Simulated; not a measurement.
# Ga2LiIr, PBE: a self-consistent calculation at fixed positions

Program: an electronic-structure code (development build), plane waves with its own PAW datasets. The cell is a known structure type with other elements put in, at an estimated volume. It was generated, and needn't be a real material.

## Input

Lengths are in Å, energies in eV and positions fractional. Keys for the starting density, mixing and convergence are left out.

```yaml
crystal:
  lattice:
    - [0.0, 3.050866, 3.050866]
    - [3.050866, 0.0, 3.050866]
    - [3.050866, 3.050866, 0.0]
  atoms:
    - { symbol: Ga, position: [0.25, 0.25, 0.25] }
    - { symbol: Ga, position: [0.75, 0.75, 0.75] }
    - { symbol: Li, position: [0.5, 0.5, 0.5] }
    - { symbol: Ir, position: [0.0, 0.0, 0.0] }
kpoints:
  mp_grid: { grid: [5, 5, 5], shift: [0.0, 0.0, 0.0] }
magnetization:
  spin_polarized: false
scf:
  occupations: { method: fermi_dirac }
  lower_state_search: "off"
hamiltonian:
  pseudopotentials: { kind: paw }
  xc: pbe
basis:
  ecutwfc: 420
```

## Result

- Free energy: -19707.9669 eV per cell, -4926.9917 eV per atom (its zero depends on the PAW datasets)
- Energy extrapolated to zero smearing: -19707.9313 eV per cell
- Valence electrons: 46
- k-points at the start of the run: 10
- Spin: not polarised

Electrons near each atom are the smooth valence density's integral over a sphere (radii in Å: Ga 1.40, Li 1.40, Ir 1.40). The spheres may overlap, only waves up to 11 Å⁻¹ are summed, and the values aren't ionic charges.

| Atom | Electrons |
|---|---|
| Ga 1 | 12.14 |
| Ga 2 | 12.14 |
| Li 3 | 3.13 |
| Ir 4 | 16.17 |

Long-wave Fourier components of the smooth valence density, as the integral over the cell of the density times exp(-iG·r), in electrons:

| h k l | d, Å | Re | Im |
|---|---|---|---|
| 0 1 0 | 3.523 | 9.44 | 0.00 |
| 1 0 0 | 3.523 | 9.44 | 0.00 |
| 1 1 1 | 3.523 | 9.44 | 0.00 |
| 0 0 1 | 3.523 | 9.44 | 0.00 |
| 0 1 1 | 3.051 | -6.27 | 0.00 |
| 1 0 1 | 3.051 | -6.27 | 0.00 |
| 1 1 0 | 3.051 | -6.27 | 0.00 |
| 1 1 2 | 2.157 | 22.6 | 0.00 |
| 1 -1 0 | 2.157 | 22.6 | 0.00 |
| 0 1 -1 | 2.157 | 22.6 | 0.00 |
| 1 0 -1 | 2.157 | 22.6 | 0.00 |
| 1 2 1 | 2.157 | 22.6 | 0.00 |
| 2 1 1 | 2.157 | 22.6 | 0.00 |
| 0 2 1 | 1.840 | 3.35 | 0.00 |

This state isn't known to be the ground state.
